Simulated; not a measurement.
# Sn6PdLu2, r2SCAN0: a self-consistent calculation at fixed positions

Program: an electronic-structure code (development build), plane waves with its own PAW datasets. The cell is a known structure type with other elements put in, at an estimated volume. It was generated, and needn't be a real material.

## Input

Lengths are in Å, energies in eV and positions fractional. Keys for the starting density, mixing and convergence are left out.

```yaml
crystal:
  lattice:
    - [4.316173, 0.0, 0.0]
    - [2.158086, -11.178295, 0.0]
    - [0.0, 0.0, -4.381402]
  atoms:
    - { symbol: Sn, position: [0.7018, 0.5964, 0.5] }
    - { symbol: Sn, position: [0.2982, 0.4036, 0.5] }
    - { symbol: Sn, position: [0.0709, 0.8582, 0.5] }
    - { symbol: Sn, position: [0.9291, 0.1418, 0.5] }
    - { symbol: Sn, position: [0.4291, 0.1418, 0.0] }
    - { symbol: Sn, position: [0.5709, 0.8582, 0.0] }
    - { symbol: Pd, position: [0.5, 0.0, 0.5] }
    - { symbol: Lu, position: [0.1781, 0.6438, 0.0] }
    - { symbol: Lu, position: [0.8219, 0.3562, 0.0] }
kpoints:
  mp_grid: { grid: [3, 1, 3], shift: [0, 0, 0] }
magnetization:
  spin_polarized: false
scf:
  occupations: { method: gaussian, width: 0.0895 }
hamiltonian:
  pseudopotentials: { kind: paw }
  xc: r2scan0
basis:
  ecutwfc: 500
```

## Result

The hybrid ran on the mesh above. Its free energy and density were then corrected to a 4×2×4 mesh, by adding the change that an r2SCAN run showed between the two meshes.

- Free energy: -72698.3179 eV per cell, -8077.5909 eV per atom (its zero depends on the PAW datasets)
- Valence electrons: 152
- k-points at the start of the run: 4
- Spin: not polarised

Electrons near each atom are the smooth valence density's integral over a sphere (radii in Å: Sn 1.40, Pd 1.40, Lu 1.40). The spheres may overlap, only waves up to 11 Å⁻¹ are summed, and the values aren't ionic charges.

| Atom | Electrons |
|---|---|
| Sn 1 | 12.33 |
| Sn 2 | 12.33 |
| Sn 3 | 12.32 |
| Sn 4 | 12.32 |
| Sn 5 | 12.32 |
| Sn 6 | 12.32 |
| Pd 7 | 17.72 |
| Lu 8 | 22.79 |
| Lu 9 | 22.79 |

Long-wave Fourier components of the smooth valence density, as its integral over the cell times exp(-iG·r), in electrons:

| h k l | d, Å | Re | Im |
|---|---|---|---|
| 0 1 0 | 11.178 | -0.89 | 0.00 |
| 0 2 0 | 5.589 | 3.87 | 0.00 |
| 0 0 1 | 4.381 | 5.10 | 0.00 |
| 1 0 0 | 4.238 | -3.00 | 0.00 |
| 1 1 0 | 4.238 | -3.01 | 0.00 |
| 0 1 1 | 4.079 | -22.0 | 0.00 |
| 0 1 -1 | 4.079 | -22.0 | 0.00 |
| 1 -1 0 | 3.735 | -35.7 | 0.00 |
| 1 2 0 | 3.735 | -35.7 | 0.00 |
| 0 3 0 | 3.726 | 18.7 | 0.00 |
| 0 2 1 | 3.448 | -28.0 | 0.00 |
| 0 2 -1 | 3.448 | -28.0 | 0.00 |
| 1 3 0 | 3.105 | -1.96 | 0.00 |
| 1 -2 0 | 3.105 | -1.98 | 0.00 |

This state isn't known to be the ground state.
